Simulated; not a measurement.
# CdN2Br2, BLYP: a self-consistent calculation at fixed positions

Program: an electronic-structure code (development build), plane waves with its own PAW datasets. The cell is a known structure type with other elements put in, at an estimated volume. It was generated, and needn't be a real material.

## Input

Lengths are in Å, energies in eV and positions fractional. Keys for the starting density, mixing and convergence are left out.

```yaml
crystal:
  lattice:
    - [4.184462, 4.241133, 0.0]
    - [4.184462, -4.241133, 0.0]
    - [0.0, 0.0, -4.05172]
  atoms:
    - { symbol: Cd, position: [0.0, 0.0, 0.0] }
    - { symbol: "N", position: [0.25, 0.75, 0.0] }
    - { symbol: "N", position: [0.75, 0.25, 0.0] }
    - { symbol: Br, position: [0.226, 0.226, 0.5] }
    - { symbol: Br, position: [0.774, 0.774, 0.5] }
kpoints:
  mp_grid: { grid: [3, 3, 5], shift: [0.5, 0.5, 0.0] }
magnetization:
  spin_polarized: false
scf:
  occupations: { method: gaussian, width: 0.0106 }
  lower_state_search: "off"
hamiltonian:
  pseudopotentials: { kind: paw }
  xc: blyp
basis:
  ecutwfc: 420
```

## Result

- Free energy: -14619.5584 eV per cell, -2923.9117 eV per atom (its zero depends on the PAW datasets)
- Energy extrapolated to zero smearing: -14619.5572 eV per cell
- Valence electrons: 44
- k-points at the start of the run: 12
- Spin: not polarised

Electrons near each atom are the smooth valence density's integral over a sphere (radii in Å: Cd 1.40, N 1.02, Br 1.40). The spheres may overlap, only waves up to 11 Å⁻¹ are summed, and the values aren't ionic charges.

| Atom | Electrons |
|---|---|
| Cd 1 | 18.84 |
| N 2 | 4.19 |
| N 3 | 4.19 |
| Br 4 | 5.89 |
| Br 5 | 5.89 |

Long-wave Fourier components of the smooth valence density, as its integral over the cell times exp(-iG·r), in electrons:

| h k l | d, Å | Re | Im |
|---|---|---|---|
| 0 1 0 | 5.957 | 19.3 | 0.00 |
| 1 0 0 | 5.957 | 19.3 | 0.00 |
| 1 -1 0 | 4.241 | 16.8 | 0.00 |
| 1 1 0 | 4.184 | 15.5 | 0.00 |
| 0 0 1 | 4.052 | 15.0 | 0.00 |
| 0 1 1 | 3.350 | 13.2 | 0.00 |
| 0 1 -1 | 3.350 | 13.2 | 0.00 |
| 1 0 1 | 3.350 | 13.2 | 0.00 |
| 1 0 -1 | 3.350 | 13.2 | 0.00 |
| 0 2 0 | 2.979 | 1.80 | 0.00 |
| 2 0 0 | 2.979 | 1.80 | 0.00 |
| 1 -1 1 | 2.930 | 1.58 | 0.00 |
| 1 -1 -1 | 2.930 | 1.58 | 0.00 |
| 1 1 1 | 2.911 | 24.5 | 0.00 |

This state isn't known to be the ground state.
